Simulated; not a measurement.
# SnSe4Cu2Pt, LDA with spin-orbit coupling: a self-consistent calculation at fixed positions

Program: an electronic-structure code (development build), plane waves with its own PAW datasets. The cell is a known structure type with other elements put in, at an estimated volume. It was generated, and needn't be a real material.

## Input

Lengths are in Å, energies in eV and positions fractional. Keys for the starting density, mixing and convergence are left out.

```yaml
crystal:
  lattice:
    - [0.0, 5.629641, 0.0]
    - [5.629641, 0.0, 0.0]
    - [2.814821, 2.814821, -5.61054]
  atoms:
    - { symbol: Sn, position: [0.5, 0.5, 0.0] }
    - { symbol: Se, position: [0.6301, 0.6301, 0.2572] }
    - { symbol: Se, position: [0.3699, 0.8873, 0.7428] }
    - { symbol: Se, position: [0.1127, 0.1127, 0.2572] }
    - { symbol: Se, position: [0.8873, 0.3699, 0.7428] }
    - { symbol: Cu, position: [0.75, 0.25, 0.5] }
    - { symbol: Cu, position: [0.25, 0.75, 0.5] }
    - { symbol: Pt, position: [0.0, 0.0, 0.0] }
kpoints:
  mp_grid: { grid: [4, 4, 3], shift: [0.5, 0.5, 0.0] }
magnetization:
  noncollinear: true
  spin_orbit: true
scf:
  occupations: { method: fermi_dirac }
hamiltonian:
  pseudopotentials: { kind: paw_fr }
  xc: lda
basis:
  ecutwfc: 420
```

## Result

- Free energy: -52806.5068 eV per cell, -6600.8134 eV per atom (its zero depends on the PAW datasets)
- Energy extrapolated to zero smearing: -52806.4222 eV per cell
- Valence electrons: 134
- k-points at the start of the run: 16
- Spin: spinor wavefunctions, with every site's spin moment under 0.01 μB

Electrons near each atom are the smooth valence density's integral over a sphere (radii in Å: Sn 1.40, Se 1.40, Cu 1.40, Pt 1.40). The spheres may overlap, only waves up to 11 Å⁻¹ are summed, and the values aren't ionic charges.

| Atom | Electrons |
|---|---|
| Sn 1 | 12.45 |
| Se 2 | 15.19 |
| Se 3 | 15.19 |
| Se 4 | 15.19 |
| Se 5 | 15.19 |
| Cu 6 | 18.60 |
| Cu 7 | 18.60 |
| Pt 8 | 17.16 |

Long-wave Fourier components of the smooth valence density, as its integral over the cell times exp(-iG·r), in electrons:

| h k l | d, Å | Re | Im |
|---|---|---|---|
| 0 0 1 | 5.611 | -10.4 | 0.00 |
| 0 1 0 | 5.032 | 5.83 | 0.00 |
| 1 0 0 | 5.032 | 5.83 | 0.00 |
| 0 1 1 | 5.032 | 5.83 | 0.00 |
| 1 0 1 | 5.032 | 5.83 | 0.00 |
| 1 -1 0 | 3.981 | -9.00 | 0.00 |
| 1 1 1 | 3.981 | -9.00 | 0.00 |
| 1 1 0 | 3.247 | 50.3 | -45.3 |
| 1 -1 1 | 3.247 | 50.3 | -45.3 |
| 1 -1 -1 | 3.247 | 50.3 | 45.3 |
| 1 1 2 | 3.247 | 50.3 | 45.3 |
| 0 1 2 | 3.115 | 1.05 | 0.00 |
| 0 1 -1 | 3.115 | 1.06 | 0.00 |
| 1 0 2 | 3.115 | 1.05 | 0.00 |

This state isn't known to be the ground state.
